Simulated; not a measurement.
# Pr2Pd2K2O6, PBE: a self-consistent calculation at fixed positions

Program: an electronic-structure code (development build), plane waves with its own PAW datasets. The cell is strained, with displaced atoms. It was generated, and needn't be a real material.

## Input

Lengths are in Å, energies in eV and positions fractional. Keys for the starting density, mixing and convergence are left out.

```yaml
crystal:
  lattice:
    - [0.003051, 3.958227, 0.000579]
    - [6.626418, -1.974002, 0.003501]
    - [1.926465, 0.000446, -7.130023]
  atoms:
    - { symbol: Pr, position: [0.652897, 0.286106, 0.936277] }
    - { symbol: Pr, position: [0.340624, 0.676987, 0.091842] }
    - { symbol: Pd, position: [0.982035, 0.000676, 0.22853] }
    - { symbol: Pd, position: [0.029941, 0.987568, 0.794662] }
    - { symbol: K, position: [0.325811, 0.710562, 0.577539] }
    - { symbol: K, position: [0.64094, 0.284673, 0.436284] }
    - { symbol: O, position: [0.812672, 0.654904, 0.870187] }
    - { symbol: O, position: [0.164992, 0.328099, 0.13095] }
    - { symbol: O, position: [0.497277, 0.996973, 0.824588] }
    - { symbol: O, position: [0.51308, 0.012296, 0.204086] }
    - { symbol: O, position: [0.154821, 0.328313, 0.700035] }
    - { symbol: O, position: [0.83665, 0.696742, 0.265131] }
kpoints:
  mp_grid: { grid: [5, 3, 3], shift: [0.0, 0.5, 0.0] }
magnetization:
  spin_polarized: false
scf:
  occupations: { method: fermi_dirac }
  lower_state_search: "off"
hamiltonian:
  pseudopotentials: { kind: paw }
  xc: pbe
basis:
  ecutwfc: 420
```

## Result

- Free energy: -34301.8511 eV per cell, -2858.4876 eV per atom (its zero depends on the PAW datasets)
- Energy extrapolated to zero smearing: -34301.4261 eV per cell
- Valence electrons: 116
- k-points at the start of the run: 23
- Spin: not polarised

Electrons near each atom are the smooth valence density's integral over a sphere (radii in Å: Pr 1.40, Pd 1.40, K 1.40, O 0.95). The spheres may overlap, only waves up to 11 Å⁻¹ are summed, and the values aren't ionic charges.

| Atom | Electrons |
|---|---|
| Pr 1 | 10.49 |
| Pr 2 | 10.47 |
| Pd 3 | 17.81 |
| Pd 4 | 17.65 |
| K 5 | 7.90 |
| K 6 | 7.89 |
| O 7 | 5.60 |
| O 8 | 5.66 |
| O 9 | 5.76 |
| O 10 | 5.74 |
| O 11 | 5.55 |
| O 12 | 5.67 |

Long-wave Fourier components of the smooth valence density, as its integral over the cell times exp(-iG·r), in electrons:

| h k l | d, Å | Re | Im |
|---|---|---|---|
| 0 0 1 | 7.131 | 21.5 | -2.16 |
| 0 1 0 | 6.399 | 22.7 | 0.00 |
| 0 1 1 | 5.532 | 8.59 | -0.68 |
| 0 1 -1 | 4.245 | 1.93 | 0.92 |
| 1 0 0 | 3.783 | 11.8 | -1.07 |
| 1 -1 0 | 3.780 | 10.3 | -1.16 |
| 0 0 2 | 3.566 | -25.1 | 0.71 |
| 0 1 2 | 3.530 | -24.0 | 2.84 |
| 1 0 1 | 3.453 | 7.26 | 1.57 |
| 1 -1 -1 | 3.452 | -0.33 | 1.06 |
| 0 2 1 | 3.253 | 2.00 | -1.73 |
| 1 0 -1 | 3.241 | -2.11 | 1.27 |
| 1 -1 1 | 3.238 | 8.10 | -2.30 |
| 0 2 0 | 3.200 | 4.11 | -0.69 |

This state isn't known to be the ground state.
